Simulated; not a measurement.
# F2Er2S2, PBE +U: a self-consistent calculation at fixed positions

Program: an electronic-structure code (development build), plane waves with its own PAW datasets. The cell is a known structure type with other elements put in, at an estimated volume. It was generated, and needn't be a real material.

## Input

Lengths are in Å, energies in eV and positions fractional. Keys for the starting density, mixing and convergence are left out.

```yaml
crystal:
  lattice:
    - [3.930727, 0.0, 0.0]
    - [0.0, 3.930727, 0.0]
    - [0.0, 0.0, 6.781521]
  atoms:
    - { symbol: F, position: [0.75, 0.25, 0.0] }
    - { symbol: F, position: [0.25, 0.75, 0.0] }
    - { symbol: Er, position: [0.25, 0.25, 0.2305], spin: 3.0 }
    - { symbol: Er, position: [0.75, 0.75, 0.7695], spin: -3.0 }
    - { symbol: S, position: [0.25, 0.25, 0.648] }
    - { symbol: S, position: [0.75, 0.75, 0.352] }
kpoints:
  mp_grid: { grid: [5, 5, 3], shift: [0.0, 0.0, 0.5] }
magnetization:
  spin_polarized: true
scf:
  occupations: { method: fermi_dirac }
hamiltonian:
  pseudopotentials: { kind: paw }
  xc: pbe
  hubbard:
    sites: [{ species: Er, l: f, u_eff: 2.78 }]
    projectors: all-electron-ortho-atomic
basis:
  ecutwfc: 420
```

## Result

- Free energy: -27605.8569 eV per cell, -4600.9761 eV per atom (its zero depends on the PAW datasets)
- Energy extrapolated to zero smearing: -27605.8304 eV per cell
- Valence electrons: 70
- k-points at the start of the run: 38 (the crystal's symmetry wasn't imposed)
- Spin: collinear
- Total spin moment of the cell: about 0.0 μB

Electrons near each atom are the smooth valence density's integral over a sphere (radii in Å: F 0.96, Er 1.40, S 1.32). The spheres may overlap, only waves up to 11 Å⁻¹ are summed, and the values aren't ionic charges. The spin moments are the program's own, from other spheres that don't overlap.

| Atom | Electrons | Spin moment, μB |
|---|---|---|
| F 1 | 6.71 | 0.00 |
| F 2 | 6.71 | 0.00 |
| Er 3 | 19.66 | 2.88 |
| Er 4 | 19.66 | -2.88 |
| S 5 | 5.37 | 0.00 |
| S 6 | 5.37 | 0.00 |

Long-wave Fourier components of the smooth valence density, as its integral over the cell times exp(-iG·r), in electrons:

| h k l | d, Å | Re | Im |
|---|---|---|---|
| 0 0 1 | 6.782 | 11.9 | 0.00 |
| 0 1 1 | 3.401 | -25.4 | 0.00 |
| 0 1 -1 | 3.401 | 25.4 | 0.00 |
| 1 0 1 | 3.401 | -25.4 | 0.00 |
| 1 0 -1 | 3.401 | 25.4 | 0.00 |
| 0 0 2 | 3.391 | -20.2 | 0.00 |
| 1 1 0 | 2.779 | -21.4 | 0.00 |
| 1 -1 0 | 2.779 | 21.4 | 0.00 |
| 1 1 1 | 2.572 | 9.17 | 0.00 |
| 1 1 -1 | 2.572 | 9.22 | 0.00 |
| 1 -1 1 | 2.572 | -9.19 | 0.00 |
| 1 -1 -1 | 2.572 | -9.19 | 0.00 |
| 0 1 2 | 2.567 | -9.90 | 0.00 |
| 0 1 -2 | 2.567 | 9.88 | 0.00 |

This state isn't known to be the ground state. An open f shell has many self-consistent states, and a run often ends in a higher one.
